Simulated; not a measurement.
# TmN, PBE: a self-consistent calculation at fixed positions

Program: an electronic-structure code (development build), plane waves with its own PAW datasets. The cell is a known structure type with other elements put in, at an estimated volume. It was generated, and needn't be a real material.

## Input

Lengths are in Å, energies in eV and positions fractional. Keys for the starting density, mixing and convergence are left out.

```yaml
crystal:
  lattice:
    - [0.0, 2.40758489, 2.40758489]
    - [2.40758489, 0.0, 2.40758489]
    - [2.40758489, 2.40758489, 0.0]
  atoms:
    - { symbol: Tm, position: [0.0, 0.0, 0.0], spin: 2.0 }
    - { symbol: "N", position: [0.5, 0.5, 0.5] }
kpoints:
  mp_grid: { grid: [6, 6, 6], shift: [0.0, 0.0, 0.0] }
magnetization:
  spin_polarized: true
scf:
  occupations: { method: fermi_dirac }
hamiltonian:
  pseudopotentials: { kind: paw }
  xc: pbe
basis:
  ecutwfc: 420
```

## Result

- Free energy: -13298.2846 eV per cell, -6649.1423 eV per atom (its zero depends on the PAW datasets)
- Energy extrapolated to zero smearing: -13298.1932 eV per cell
- Valence electrons: 28
- k-points at the start of the run: 112 (the crystal's symmetry wasn't imposed)
- Spin: collinear
- Total spin moment of the cell: about 1.9 μB

Electrons near each atom are the smooth valence density's integral over a sphere (radii in Å: Tm 1.40, N 1.02). The spheres may overlap, only waves up to 11 Å⁻¹ are summed, and the values aren't ionic charges. The spin moments are the program's own, from other spheres that don't overlap.

| Atom | Electrons | Spin moment, μB |
|---|---|---|
| Tm 1 | 20.95 | 1.74 |
| N 2 | 4.82 | 0.12 |

Long-wave Fourier components of the smooth valence density, as its integral over the cell times exp(-iG·r), in electrons:

| h k l | d, Å | Re | Im |
|---|---|---|---|
| 0 0 1 | 2.780 | 11.7 | 0.00 |
| 0 1 0 | 2.780 | 11.7 | 0.00 |
| 1 0 0 | 2.780 | 11.7 | 0.00 |
| 1 1 1 | 2.780 | 11.7 | 0.00 |
| 0 1 1 | 2.408 | 16.3 | 0.00 |
| 1 0 1 | 2.408 | 16.3 | 0.00 |
| 1 1 0 | 2.408 | 16.3 | 0.00 |
| 0 1 -1 | 1.702 | 11.0 | 0.00 |
| 1 0 -1 | 1.702 | 11.0 | 0.00 |
| 1 1 2 | 1.702 | 11.0 | 0.00 |
| 1 -1 0 | 1.702 | 11.0 | 0.00 |
| 1 2 1 | 1.702 | 11.0 | 0.00 |
| 2 1 1 | 1.702 | 11.0 | 0.00 |
| 0 1 2 | 1.452 | 6.77 | 0.00 |

This state isn't known to be the ground state. An open f shell has many self-consistent states, and a run often ends in a higher one.
